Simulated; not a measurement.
# TmPd3, PBE: a self-consistent calculation at fixed positions

Program: an electronic-structure code (development build), plane waves with its own PAW datasets. The cell matches entry 1522421 of the Crystallography Open Database, at 0.990 times its volume per atom.

## Input

Lengths are in Å, energies in eV and positions fractional. Keys for the starting density, mixing and convergence are left out.

```yaml
crystal:
  lattice:
    - [4.04124177, 0.0, 0.0]
    - [0.0, 4.04124177, 0.0]
    - [0.0, 0.0, 4.04124177]
  atoms:
    - { symbol: Tm, position: [0.0, 0.0, 0.0], spin: 2, spin_axis: [0.0, 0.0, 1.0] }
    - { symbol: Pd, position: [0.0, 0.5, 0.5], spin: -1, spin_axis: [0.0, 0.0, 1.0] }
    - { symbol: Pd, position: [0.5, 0.0, 0.5], spin: 1, spin_axis: [0.0, 0.0, 1.0] }
    - { symbol: Pd, position: [0.5, 0.5, 0.0], spin: -1, spin_axis: [0.0, 0.0, 1.0] }
kpoints:
  mp_grid: { grid: [5, 5, 5], shift: [0.5, 0.5, 0.5] }
magnetization:
  noncollinear: true
  spin_orbit: false
scf:
  occupations: { method: fermi_dirac }
hamiltonian:
  pseudopotentials: { kind: paw }
  xc: pbe
basis:
  ecutwfc: 420
```

## Result

- Free energy: -33832.9630 eV per cell, -8458.2407 eV per atom (its zero depends on the PAW datasets)
- Energy extrapolated to zero smearing: -33832.8330 eV per cell
- Valence electrons: 77
- k-points at the start of the run: 125 (the crystal's symmetry wasn't imposed)
- Spin: spinor wavefunctions
- Total spin moment of the cell: about (0.0, 0.0, 1.7) μB

Electrons near each atom are the smooth valence density's integral over a sphere (radii in Å: Tm 1.40, Pd 1.40). The spheres may overlap, only waves up to 11 Å⁻¹ are summed, and the values aren't ionic charges. The spin moments are the program's own, under a smooth weight round each atom that overlaps its neighbours', so an atom can show some of a neighbour's spin and they needn't add up to the total.

| Atom | Electrons | Spin moment (x, y, z), μB |
|---|---|---|
| Tm 1 | 21.10 | 0.00, 0.00, 1.57 |
| Pd 2 | 17.34 | 0.00, 0.00, 0.03 |
| Pd 3 | 17.34 | 0.00, 0.00, 0.03 |
| Pd 4 | 17.34 | 0.00, 0.00, 0.03 |

Long-wave Fourier components of the smooth valence density, as its integral over the cell times exp(-iG·r), in electrons:

| h k l | d, Å | Re | Im |
|---|---|---|---|
| 0 0 1 | 4.041 | 4.10 | 0.00 |
| 0 1 0 | 4.041 | 4.10 | 0.00 |
| 1 0 0 | 4.041 | 4.10 | 0.00 |
| 0 1 1 | 2.858 | 4.05 | 0.00 |
| 0 1 -1 | 2.858 | 4.05 | 0.00 |
| 1 0 1 | 2.858 | 4.05 | 0.00 |
| 1 0 -1 | 2.858 | 4.05 | 0.00 |
| 1 1 0 | 2.858 | 4.05 | 0.00 |
| 1 -1 0 | 2.858 | 4.05 | 0.00 |
| 1 1 1 | 2.333 | 40.5 | 0.00 |
| 1 1 -1 | 2.333 | 40.5 | 0.00 |
| 1 -1 1 | 2.333 | 40.5 | 0.00 |
| 1 -1 -1 | 2.333 | 40.5 | 0.00 |
| 0 0 2 | 2.021 | 34.2 | 0.00 |

This state isn't known to be the ground state. An open f shell has many self-consistent states, and a run often ends in a higher one.
